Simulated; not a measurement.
# Pr2Co2SiC, PBE: a self-consistent calculation at fixed positions

Program: an electronic-structure code (development build), plane waves with its own PAW datasets. The cell is strained, with displaced atoms. It was generated, and needn't be a real material.

## Input

Lengths are in Å, energies in eV and positions fractional. Keys for the starting density, mixing and convergence are left out.

```yaml
crystal:
  lattice:
    - [-2.045311, 3.039449, 4.484346]
    - [4.005018, -0.023166, -0.022382]
    - [2.009971, 3.214064, -4.6187]
  atoms:
    - { symbol: Pr, position: [0.332927, 0.847409, 0.70932] }
    - { symbol: Pr, position: [0.664583, 0.211086, 0.307229] }
    - { symbol: Co, position: [0.798592, 0.543496, 0.790907] }
    - { symbol: Co, position: [0.207331, 0.475522, 0.205628] }
    - { symbol: Si, position: [0.995463, 0.014125, 0.01318] }
    - { symbol: C, position: [0.522673, 0.472112, 0.535914] }
kpoints:
  mp_grid: { grid: [4, 5, 4], shift: [0.0, 0.0, 0.5] }
magnetization:
  spin_polarized: false
scf:
  occupations: { method: fermi_dirac }
  lower_state_search: "off"
hamiltonian:
  pseudopotentials: { kind: paw }
  xc: pbe
basis:
  ecutwfc: 420
```

## Result

- Free energy: -25009.1790 eV per cell, -4168.1965 eV per atom (its zero depends on the PAW datasets)
- Energy extrapolated to zero smearing: -25008.7170 eV per cell
- Valence electrons: 68
- k-points at the start of the run: 40
- Spin: not polarised

Electrons near each atom are the smooth valence density's integral over a sphere (radii in Å: Pr 1.40, Co 1.39, Si 1.40, C 1.06). The spheres may overlap, only waves up to 11 Å⁻¹ are summed, and the values aren't ionic charges.

| Atom | Electrons |
|---|---|
| Pr 1 | 10.46 |
| Pr 2 | 10.42 |
| Co 3 | 17.37 |
| Co 4 | 16.91 |
| Si 5 | 3.49 |
| C 6 | 4.01 |

Long-wave Fourier components of the smooth valence density, as its integral over the cell times exp(-iG·r), in electrons:

| h k l | d, Å | Re | Im |
|---|---|---|---|
| 0 0 1 | 5.254 | 1.71 | 0.93 |
| 1 0 0 | 5.045 | -1.56 | 0.32 |
| 1 0 -1 | 4.537 | 23.7 | -1.04 |
| 1 -1 -1 | 3.679 | -22.7 | 1.24 |
| 0 1 0 | 3.648 | -22.2 | -0.14 |
| 1 -1 0 | 3.390 | -10.7 | -3.26 |
| 0 1 1 | 3.354 | -20.8 | 3.25 |
| 1 0 1 | 3.124 | -6.84 | -1.34 |
| 1 0 -2 | 2.770 | 13.6 | 0.25 |
| 1 -1 -2 | 2.740 | -0.83 | 2.44 |
| 0 1 -1 | 2.734 | 8.56 | 0.00 |
| 2 -1 -1 | 2.698 | 6.06 | 1.03 |
| 2 0 -1 | 2.677 | 14.8 | 0.47 |
| 1 1 0 | 2.655 | -3.28 | 0.00 |

This state isn't known to be the ground state.
